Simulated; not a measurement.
# BPt3La, HSE06 with spin-orbit coupling: a self-consistent calculation at fixed positions

Program: an electronic-structure code (development build), plane waves with its own PAW datasets. The cell is a known structure type with other elements put in, at an estimated volume. It was generated, and needn't be a real material.

## Input

Lengths are in Å, energies in eV and positions fractional. Keys for the starting density, mixing and convergence are left out.

```yaml
crystal:
  lattice:
    - [4.276975, 0.0, 0.0]
    - [0.0, 4.276975, 0.0]
    - [0.0, 0.0, 4.276975]
  atoms:
    - { symbol: B, position: [0.5, 0.5, 0.5] }
    - { symbol: Pt, position: [0.0, 0.5, 0.5] }
    - { symbol: Pt, position: [0.5, 0.0, 0.5] }
    - { symbol: Pt, position: [0.5, 0.5, 0.0] }
    - { symbol: La, position: [0.0, 0.0, 0.0] }
kpoints:
  mp_grid: { grid: [3, 3, 3], shift: [0, 0, 0] }
magnetization:
  noncollinear: true
  spin_orbit: true
scf:
  occupations: { method: fermi_dirac }
hamiltonian:
  pseudopotentials: { kind: paw_fr }
  xc: hse06
basis:
  ecutwfc: 420
```

## Result

The hybrid ran on the mesh above. Its free energy and density were then corrected to a 4×4×4 mesh, by adding the change that a PBE run showed between the two meshes.

- Free energy: -44023.1938 eV per cell, -8804.6388 eV per atom (its zero depends on the PAW datasets)
- Valence electrons: 68
- k-points at the start of the run: 4
- Spin: spinor wavefunctions, with every site's spin moment under 0.01 μB

Electrons near each atom are the smooth valence density's integral over a sphere (radii in Å: B 1.15, Pt 1.40, La 1.40). The spheres may overlap, only waves up to 11 Å⁻¹ are summed, and the values aren't ionic charges.

| Atom | Electrons |
|---|---|
| B 1 | 3.39 |
| Pt 2 | 17.27 |
| Pt 3 | 17.27 |
| Pt 4 | 17.27 |
| La 5 | 8.32 |

Long-wave Fourier components of the smooth valence density, as the integral over the cell of the density times exp(-iG·r), in electrons:

| h k l | d, Å | Re | Im |
|---|---|---|---|
| 0 0 1 | 4.277 | -9.50 | 0.00 |
| 0 1 0 | 4.277 | -9.50 | 0.00 |
| 1 0 0 | 4.277 | -9.50 | 0.00 |
| 0 1 1 | 3.024 | -5.62 | 0.00 |
| 0 1 -1 | 3.024 | -5.62 | 0.00 |
| 1 0 1 | 3.024 | -5.62 | 0.00 |
| 1 0 -1 | 3.024 | -5.62 | 0.00 |
| 1 1 0 | 3.024 | -5.62 | 0.00 |
| 1 -1 0 | 3.024 | -5.62 | 0.00 |
| 1 1 1 | 2.469 | 28.0 | 0.00 |
| 1 1 -1 | 2.469 | 28.0 | 0.00 |
| 1 -1 1 | 2.469 | 28.0 | 0.00 |
| 1 -1 -1 | 2.469 | 28.0 | 0.00 |
| 0 0 2 | 2.139 | 23.7 | 0.00 |

This state isn't known to be the ground state.
